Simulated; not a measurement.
# CaCoO2, a composed functional: a self-consistent calculation at fixed positions

Program: an electronic-structure code (development build), plane waves with its own PAW datasets. The cell is a known structure type with other elements put in, at an estimated volume. It was generated, and needn't be a real material.

## Input

Lengths are in Å, energies in eV and positions fractional. Keys for the starting density, mixing and convergence are left out.

```yaml
crystal:
  lattice:
    - [3.90691337, 0.0, 0.0]
    - [0.0, 3.90691337, 0.0]
    - [0.0, 0.0, 3.21916895]
  atoms:
    - { symbol: Ca, position: [0.5, 0.5, 0.5] }
    - { symbol: Co, position: [0.0, 0.0, 0.0], spin: 3.0 }
    - { symbol: O, position: [0.0, 0.5, 0.0] }
    - { symbol: O, position: [0.5, 0.0, 0.0] }
kpoints:
  mp_grid: { grid: [5, 5, 6], shift: [0, 0, 0] }
magnetization:
  spin_polarized: true
scf:
  occupations: { method: methfessel_paxton, width: 0.1526 }
hamiltonian:
  pseudopotentials: { kind: paw }
  xc: { exchange: pbe, correlation: pbe, exx: { coeff: 0.364 } }
basis:
  ecutwfc: 420
```

## Result

- Free energy: -8080.6584 eV per cell, -2020.1646 eV per atom (its zero depends on the PAW datasets)
- Energy extrapolated to zero smearing: -8080.6584 eV per cell
- Valence electrons: 39
- k-points at the start of the run: 24
- Spin: collinear
- Total spin moment of the cell: about 3.0 μB

Electrons near each atom are the smooth valence density's integral over a sphere (radii in Å: Ca 1.40, Co 1.39, O 0.95). The spheres may overlap, only waves up to 11 Å⁻¹ are summed, and the values aren't ionic charges. The spin moments are the program's own, from other spheres that don't overlap.

| Atom | Electrons | Spin moment, μB |
|---|---|---|
| Ca 1 | 8.54 | -0.01 |
| Co 2 | 16.83 | 2.59 |
| O 3 | 5.79 | 0.13 |
| O 4 | 5.79 | 0.13 |

Long-wave Fourier components of the smooth valence density, as its integral over the cell times exp(-iG·r), in electrons:

| h k l | d, Å | Re | Im |
|---|---|---|---|
| 0 1 0 | 3.907 | 7.02 | 0.00 |
| 1 0 0 | 3.907 | 7.02 | 0.00 |
| 0 0 1 | 3.219 | 16.5 | 0.00 |
| 1 1 0 | 2.763 | 8.42 | 0.00 |
| 1 -1 0 | 2.763 | 8.52 | 0.00 |
| 0 1 1 | 2.484 | 15.9 | 0.00 |
| 0 1 -1 | 2.484 | 15.9 | 0.00 |
| 1 0 1 | 2.484 | 15.9 | 0.00 |
| 1 0 -1 | 2.484 | 15.9 | 0.00 |
| 1 1 1 | 2.096 | -0.34 | 0.00 |
| 1 1 -1 | 2.096 | -0.34 | 0.00 |
| 1 -1 1 | 2.096 | -0.36 | 0.00 |
| 1 -1 -1 | 2.096 | -0.36 | 0.00 |
| 0 2 0 | 1.954 | 18.8 | 0.00 |

This state isn't known to be the ground state.
